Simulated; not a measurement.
# HoIn5Co, a composed functional: a self-consistent calculation at fixed positions

Program: an electronic-structure code (development build), plane waves with its own PAW datasets. The cell is a crystal's, with a point defect. It was generated, and needn't be a real material.

## Input

Lengths are in Å, energies in eV and positions fractional. Keys for the starting density, mixing and convergence are left out.

```yaml
crystal:
  lattice:
    - [4.520754, -0.002335, 0.160217]
    - [-0.002335, 4.76415, -0.016996]
    - [0.261133, -0.027701, 7.517736]
  atoms:
    - { symbol: Ho, position: [0.051537, 0.525405, 0.326643] }
    - { symbol: In, position: [0.472131, 0.978862, 0.256396] }
    - { symbol: In, position: [0.041247, 0.42373, 0.687439] }
    - { symbol: In, position: [0.54268, 0.934148, 0.72936] }
    - { symbol: Co, position: [0.977082, 0.964259, 0.496613] }
    - { symbol: In, position: [0.414371, 0.460012, 0.004474] }
    - { symbol: In, position: [0.958171, 0.046108, 0.986066] }
kpoints:
  mp_grid: { grid: [4, 4, 3], shift: [0.0, 0.5, 0.0] }
magnetization:
  spin_polarized: false
scf:
  occupations: { method: fermi_dirac }
  lower_state_search: "off"
hamiltonian:
  pseudopotentials: { kind: paw }
  xc: { exchange: pbe, correlation: lyp }
basis:
  ecutwfc: 420
```

## Result

- Free energy: -44404.1959 eV per cell, -6343.4566 eV per atom (its zero depends on the PAW datasets)
- Energy extrapolated to zero smearing: -44403.8188 eV per cell
- Valence electrons: 103
- k-points at the start of the run: 24
- Spin: not polarised

Electrons near each atom are the smooth valence density's integral over a sphere (radii in Å: Ho 1.40, In 1.40, Co 1.39). The spheres may overlap, only waves up to 11 Å⁻¹ are summed, and the values aren't ionic charges.

| Atom | Electrons |
|---|---|
| Ho 1 | 19.20 |
| In 2 | 11.58 |
| In 3 | 11.59 |
| In 4 | 11.54 |
| Co 5 | 16.65 |
| In 6 | 11.61 |
| In 7 | 11.59 |

Long-wave Fourier components of the smooth valence density, as its integral over the cell times exp(-iG·r), in electrons:

| h k l | d, Å | Re | Im |
|---|---|---|---|
| 0 0 1 | 7.504 | -8.17 | -6.00 |
| 0 1 0 | 4.764 | 8.02 | 1.42 |
| 1 0 0 | 4.513 | 21.9 | -7.45 |
| 0 1 -1 | 4.035 | -9.10 | -14.5 |
| 0 1 1 | 4.009 | -1.12 | -1.95 |
| 1 0 1 | 3.993 | -28.9 | -5.55 |
| 1 0 -1 | 3.753 | -15.1 | 2.73 |
| 0 0 2 | 3.752 | -1.02 | 6.43 |
| 1 -1 0 | 3.277 | -6.75 | 18.2 |
| 1 1 0 | 3.275 | -10.3 | 11.6 |
| 1 -1 1 | 3.067 | 2.60 | 12.3 |
| 1 1 1 | 3.054 | 17.3 | 2.46 |
| 1 0 2 | 2.990 | 17.3 | 12.1 |
| 0 1 -2 | 2.958 | 13.7 | 1.27 |

This state isn't known to be the ground state.
